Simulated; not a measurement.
# BaO3Ti, HSE06: a self-consistent calculation at fixed positions

Program: an electronic-structure code (development build), plane waves with its own PAW datasets. The cell matches entry 4124842 of the Crystallography Open Database, at 0.998 times its volume per atom.

## Input

Lengths are in Å, energies in eV and positions fractional. Keys for the starting density, mixing and convergence are left out.

```yaml
crystal:
  lattice:
    - [4.03096575, 0.0, 0.0]
    - [0.0, 4.03096575, 0.0]
    - [0.0, 0.0, 4.03096575]
  atoms:
    - { symbol: Ba, position: [0.0, 0.0, 0.0] }
    - { symbol: O, position: [0.5, 0.5, 0.0] }
    - { symbol: O, position: [0.0, 0.5, 0.5] }
    - { symbol: O, position: [0.5, 0.0, 0.5] }
    - { symbol: Ti, position: [0.5, 0.5, 0.5] }
kpoints:
  mp_grid: { grid: [2, 2, 2], shift: [0, 0, 0] }
magnetization:
  spin_polarized: false
scf:
  occupations: { method: gaussian, width: 0.0863 }
hamiltonian:
  pseudopotentials: { kind: paw }
  xc: hse06
basis:
  ecutwfc: 420
```

## Result

The hybrid ran on the mesh above. Its free energy and density were then corrected to a 5×5×5 mesh, by adding the change that a PBE run showed between the two meshes.

- Free energy: -10163.4579 eV per cell, -2032.6916 eV per atom (its zero depends on the PAW datasets)
- Valence electrons: 40
- k-points at the start of the run: 4
- Spin: not polarised

Electrons near each atom are the smooth valence density's integral over a sphere (radii in Å: Ba 1.40, O 0.95, Ti 1.40). The spheres may overlap, only waves up to 11 Å⁻¹ are summed, and the values aren't ionic charges.

| Atom | Electrons |
|---|---|
| Ba 1 | 7.42 |
| O 2 | 5.73 |
| O 3 | 5.73 |
| O 4 | 5.73 |
| Ti 5 | 11.46 |

Long-wave Fourier components of the smooth valence density, as its integral over the cell times exp(-iG·r), in electrons:

| h k l | d, Å | Re | Im |
|---|---|---|---|
| 0 0 1 | 4.031 | -8.47 | 0.00 |
| 0 1 0 | 4.031 | -8.47 | 0.00 |
| 1 0 0 | 4.031 | -8.47 | 0.00 |
| 0 1 1 | 2.850 | 5.48 | 0.00 |
| 0 1 -1 | 2.850 | 5.48 | 0.00 |
| 1 0 1 | 2.850 | 5.48 | 0.00 |
| 1 0 -1 | 2.850 | 5.48 | 0.00 |
| 1 1 0 | 2.850 | 5.48 | 0.00 |
| 1 -1 0 | 2.850 | 5.48 | 0.00 |
| 1 1 1 | 2.327 | 7.24 | 0.00 |
| 1 1 -1 | 2.327 | 7.24 | 0.00 |
| 1 -1 1 | 2.327 | 7.24 | 0.00 |
| 1 -1 -1 | 2.327 | 7.24 | 0.00 |
| 0 0 2 | 2.015 | 15.0 | 0.00 |

This state isn't known to be the ground state.
